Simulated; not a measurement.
# As4Cd3Ca2, PBEsol: a self-consistent calculation at fixed positions

Program: an electronic-structure code (development build), plane waves with its own PAW datasets. The cell is a crystal's, with a point defect. It was generated, and needn't be a real material.

## Input

Lengths are in Å, energies in eV and positions fractional. Keys for the starting density, mixing and convergence are left out.

```yaml
crystal:
  lattice:
    - [6.742306, 3.811026, 0.032082]
    - [-2.208259, 3.74317, 0.02548]
    - [0.005401, 0.051254, 7.330404]
  atoms:
    - { symbol: As, position: [0.200887, 0.449233, 0.274922] }
    - { symbol: As, position: [0.683496, 0.017062, 0.203561] }
    - { symbol: As, position: [0.325777, 0.045683, 0.770718] }
    - { symbol: As, position: [0.836742, 0.462336, 0.785649] }
    - { symbol: Cd, position: [0.670072, 0.00828, 0.642147] }
    - { symbol: Cd, position: [0.297032, 0.967626, 0.373058] }
    - { symbol: Cd, position: [0.854195, 0.473314, 0.329775] }
    - { symbol: Ca, position: [0.991088, 0.992366, 0.975594] }
    - { symbol: Ca, position: [0.449306, 0.519609, 0.008467] }
kpoints:
  mp_grid: { grid: [3, 4, 3], shift: [0.5, 0.5, 0.0] }
magnetization:
  spin_polarized: false
scf:
  occupations: { method: fermi_dirac }
  lower_state_search: "off"
hamiltonian:
  pseudopotentials: { kind: paw }
  xc: pbesol
basis:
  ecutwfc: 420
```

## Result

- Free energy: -47393.9480 eV per cell, -5265.9942 eV per atom (its zero depends on the PAW datasets)
- Energy extrapolated to zero smearing: -47393.8449 eV per cell
- Valence electrons: 140
- k-points at the start of the run: 18
- Spin: not polarised

Electrons near each atom are the smooth valence density's integral over a sphere (radii in Å: As 1.40, Cd 1.40, Ca 1.40). The spheres may overlap, only waves up to 11 Å⁻¹ are summed, and the values aren't ionic charges.

| Atom | Electrons |
|---|---|
| As 1 | 14.27 |
| As 2 | 13.98 |
| As 3 | 13.89 |
| As 4 | 13.96 |
| Cd 5 | 18.67 |
| Cd 6 | 18.88 |
| Cd 7 | 18.71 |
| Ca 8 | 8.47 |
| Ca 9 | 8.47 |

Long-wave Fourier components of the smooth valence density, as its integral over the cell times exp(-iG·r), in electrons:

| h k l | d, Å | Re | Im |
|---|---|---|---|
| 1 0 0 | 7.743 | -3.21 | 9.95 |
| 0 0 1 | 7.330 | -9.28 | -13.8 |
| 1 0 1 | 5.346 | -9.49 | -8.91 |
| 1 0 -1 | 5.301 | 14.6 | 8.48 |
| 0 1 0 | 4.345 | 16.4 | -10.6 |
| 2 0 0 | 3.872 | -42.6 | 19.7 |
| 1 -1 0 | 3.820 | -30.0 | -5.83 |
| 1 1 0 | 3.760 | -23.8 | -11.9 |
| 0 1 1 | 3.757 | -7.14 | 15.5 |
| 0 1 -1 | 3.719 | -10.4 | -15.7 |
| 0 0 2 | 3.665 | -40.5 | 19.3 |
| 2 0 1 | 3.435 | 19.1 | 12.9 |
| 2 0 -1 | 3.412 | 27.8 | -9.47 |
| 1 -1 -1 | 3.396 | 12.1 | 1.92 |

This state isn't known to be the ground state.
